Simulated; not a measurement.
# Si2As2Hf2, a composed functional: a self-consistent calculation at fixed positions

Program: an electronic-structure code (development build), plane waves with its own PAW datasets. The cell is a known structure type with other elements put in, at an estimated volume. It was generated, and needn't be a real material.

## Input

Lengths are in Å, energies in eV and positions fractional. Keys for the starting density, mixing and convergence are left out.

```yaml
crystal:
  lattice:
    - [3.52434, 0.0, 0.0]
    - [0.0, 3.52434, 0.0]
    - [0.0, 0.0, 7.913902]
  atoms:
    - { symbol: Si, position: [0.0, 0.0, 0.0] }
    - { symbol: Si, position: [0.5, 0.5, 0.0] }
    - { symbol: As, position: [0.5, 0.0, 0.609] }
    - { symbol: As, position: [0.0, 0.5, 0.391] }
    - { symbol: Hf, position: [0.5, 0.0, 0.256] }
    - { symbol: Hf, position: [0.0, 0.5, 0.744] }
kpoints:
  mp_grid: { grid: [5, 5, 3], shift: [0.0, 0.0, 0.0] }
magnetization:
  spin_polarized: false
scf:
  occupations: { method: fermi_dirac }
  lower_state_search: "off"
hamiltonian:
  pseudopotentials: { kind: paw }
  xc: { exchange: r2scan, correlation: pbesol }
basis:
  ecutwfc: 500
```

## Result

- Free energy: -42517.3438 eV per cell, -7086.2240 eV per atom (its zero depends on the PAW datasets)
- Energy extrapolated to zero smearing: -42517.3153 eV per cell
- Valence electrons: 90
- k-points at the start of the run: 12
- Spin: not polarised

Electrons near each atom are the smooth valence density's integral over a sphere (radii in Å: Si 1.40, As 1.40, Hf 1.40). The spheres may overlap, only waves up to 11 Å⁻¹ are summed, and the values aren't ionic charges.

| Atom | Electrons |
|---|---|
| Si 1 | 3.84 |
| Si 2 | 3.84 |
| As 3 | 14.37 |
| As 4 | 14.37 |
| Hf 5 | 24.23 |
| Hf 6 | 24.23 |

Long-wave Fourier components of the smooth valence density, as its integral over the cell times exp(-iG·r), in electrons:

| h k l | d, Å | Re | Im |
|---|---|---|---|
| 0 0 1 | 7.914 | -16.8 | 0.00 |
| 0 0 2 | 3.957 | -31.9 | 0.00 |
| 0 1 1 | 3.220 | 0.00 | -23.1 |
| 0 1 -1 | 3.220 | 0.00 | 23.1 |
| 1 0 1 | 3.220 | 0.00 | 23.1 |
| 1 0 -1 | 3.220 | 0.00 | -23.1 |
| 0 0 3 | 2.638 | 13.5 | 0.00 |
| 0 1 2 | 2.632 | 0.00 | -15.7 |
| 0 1 -2 | 2.632 | 0.00 | 15.7 |
| 1 0 2 | 2.632 | 0.00 | 15.7 |
| 1 0 -2 | 2.632 | 0.00 | -15.7 |
| 1 1 0 | 2.492 | -46.6 | 0.00 |
| 1 -1 0 | 2.492 | -46.6 | 0.00 |
| 1 1 1 | 2.377 | 15.0 | 0.00 |

This state isn't known to be the ground state.
